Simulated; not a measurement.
# B4Ta4S4, r2SCAN: a self-consistent calculation at fixed positions

Program: an electronic-structure code (development build), plane waves with its own PAW datasets. The cell is a known structure type with other elements put in, at an estimated volume. It was generated, and needn't be a real material.

## Input

Lengths are in Å, energies in eV and positions fractional. Keys for the starting density, mixing and convergence are left out.

```yaml
crystal:
  lattice:
    - [5.551574, 0.0, 0.0]
    - [0.0, 5.618327, 0.0]
    - [-0.984698, 0.0, 5.700788]
  atoms:
    - { symbol: B, position: [0.063, 0.328, 0.346] }
    - { symbol: B, position: [0.937, 0.828, 0.154] }
    - { symbol: B, position: [0.937, 0.672, 0.654] }
    - { symbol: B, position: [0.063, 0.172, 0.846] }
    - { symbol: Ta, position: [0.294, 0.046, 0.215] }
    - { symbol: Ta, position: [0.706, 0.546, 0.285] }
    - { symbol: Ta, position: [0.706, 0.954, 0.785] }
    - { symbol: Ta, position: [0.294, 0.454, 0.715] }
    - { symbol: S, position: [0.442, 0.744, 0.481] }
    - { symbol: S, position: [0.558, 0.244, 0.019] }
    - { symbol: S, position: [0.558, 0.256, 0.519] }
    - { symbol: S, position: [0.442, 0.756, 0.981] }
kpoints:
  mp_grid: { grid: [4, 3, 3], shift: [0.5, 0.0, 0.0] }
magnetization:
  spin_polarized: false
scf:
  occupations: { method: fermi_dirac, width: 0.1316 }
  lower_state_search: "off"
hamiltonian:
  pseudopotentials: { kind: paw }
  xc: r2scan
basis:
  ecutwfc: 500
```

## Result

- Free energy: -44020.4922 eV per cell, -3668.3743 eV per atom (its zero depends on the PAW datasets)
- Energy extrapolated to zero smearing: -44020.2931 eV per cell
- Valence electrons: 88
- k-points at the start of the run: 12
- Spin: not polarised

Electrons near each atom are the smooth valence density's integral over a sphere (radii in Å: B 1.15, Ta 1.40, S 1.32). The spheres may overlap, only waves up to 11 Å⁻¹ are summed, and the values aren't ionic charges.

| Atom | Electrons |
|---|---|
| B 1 | 2.58 |
| B 2 | 2.58 |
| B 3 | 2.58 |
| B 4 | 2.58 |
| Ta 5 | 11.75 |
| Ta 6 | 11.75 |
| Ta 7 | 11.75 |
| Ta 8 | 11.75 |
| S 9 | 5.99 |
| S 10 | 5.99 |
| S 11 | 5.99 |
| S 12 | 5.99 |

Long-wave Fourier components of the smooth valence density, as its integral over the cell times exp(-iG·r), in electrons:

| h k l | d, Å | Re | Im |
|---|---|---|---|
| 1 0 0 | 5.471 | -19.7 | 0.00 |
| 0 1 1 | 4.002 | 9.85 | 0.00 |
| 0 1 -1 | 4.002 | 9.85 | 0.00 |
| 1 1 0 | 3.920 | -6.60 | 0.00 |
| 1 -1 0 | 3.920 | 6.60 | 0.00 |
| 1 1 -1 | 3.431 | 25.8 | 0.00 |
| 1 -1 -1 | 3.431 | 25.8 | 0.00 |
| 1 1 1 | 3.060 | -24.1 | 0.00 |
| 1 -1 1 | 3.060 | -24.1 | 0.00 |
| 0 0 2 | 2.850 | -14.8 | 0.00 |
| 0 2 0 | 2.809 | 8.11 | 0.00 |
| 2 0 0 | 2.735 | -9.95 | 0.00 |
| 1 0 -2 | 2.725 | 3.45 | 0.00 |
| 0 1 2 | 2.542 | -1.29 | 0.00 |

This state isn't known to be the ground state.
